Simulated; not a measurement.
# CeH2HgCr, r2SCAN: a self-consistent calculation at fixed positions

Program: an electronic-structure code (development build), plane waves with its own PAW datasets. The cell is a stack of two films. It was generated, and needn't be a real material.

## Input

Lengths are in Å, energies in eV and positions fractional. Keys for the starting density, mixing and convergence are left out.

```yaml
crystal:
  lattice:
    - [3.617418, 0.179525, -0.075318]
    - [1.164517, 4.006435, 0.011384]
    - [-0.115305, 0.042879, 5.362513]
  atoms:
    - { symbol: Ce, position: [0.023833, 0.325733, 0.266568], spin: 1.0 }
    - { symbol: H, position: [0.286248, 0.599271, 0.355684], spin: 0.0 }
    - { symbol: H, position: [0.700832, 0.909265, 0.119176], spin: 0.0 }
    - { symbol: Hg, position: [0.617573, 0.633063, 0.761667], spin: 0.0 }
    - { symbol: Cr, position: [0.091587, 0.159687, 0.746535], spin: 3.0 }
kpoints:
  mp_grid: { grid: [5, 5, 4], shift: [0.5, 0.0, 0.0] }
magnetization:
  spin_polarized: true
scf:
  occupations: { method: fermi_dirac }
hamiltonian:
  pseudopotentials: { kind: paw }
  xc: r2scan
basis:
  ecutwfc: 500
```

## Result

- Free energy: -23828.3504 eV per cell, -4765.6701 eV per atom (its zero depends on the PAW datasets)
- Energy extrapolated to zero smearing: -23828.2932 eV per cell
- Valence electrons: 48
- k-points at the start of the run: 51
- Spin: collinear
- Total spin moment of the cell: about 3.0 μB

Electrons near each atom are the smooth valence density's integral over a sphere (radii in Å: Ce 1.40, H 0.66, Hg 1.40, Cr 1.40). The spheres may overlap, only waves up to 11 Å⁻¹ are summed, and the values aren't ionic charges. The spin moments are the program's own, from other spheres that don't overlap.

| Atom | Electrons | Spin moment, μB |
|---|---|---|
| Ce 1 | 9.55 | -0.57 |
| H 2 | 0.76 | 0.01 |
| H 3 | 0.62 | 0.04 |
| Hg 4 | 19.03 | 0.09 |
| Cr 5 | 13.78 | 3.12 |

Long-wave Fourier components of the smooth valence density, as its integral over the cell times exp(-iG·r), in electrons:

| h k l | d, Å | Re | Im |
|---|---|---|---|
| 0 0 1 | 5.358 | 0.16 | 19.3 |
| 0 1 0 | 3.943 | -7.28 | -3.02 |
| 1 0 0 | 3.421 | 3.49 | 2.93 |
| 0 1 1 | 3.205 | -4.92 | 0.19 |
| 0 1 -1 | 3.147 | 5.38 | 2.59 |
| 1 1 0 | 3.142 | -3.05 | -25.7 |
| 1 0 -1 | 2.945 | 2.63 | 7.04 |
| 1 0 1 | 2.825 | -5.04 | -3.17 |
| 1 1 -1 | 2.742 | -18.3 | -2.36 |
| 0 0 2 | 2.679 | -23.5 | 1.99 |
| 1 1 1 | 2.679 | 17.2 | 1.65 |
| 1 -1 0 | 2.246 | 15.1 | 7.44 |
| 0 1 2 | 2.236 | 2.31 | -0.75 |
| 0 1 -2 | 2.197 | 3.94 | 3.66 |

This state isn't known to be the ground state. An open f shell has many self-consistent states, and a run often ends in a higher one.
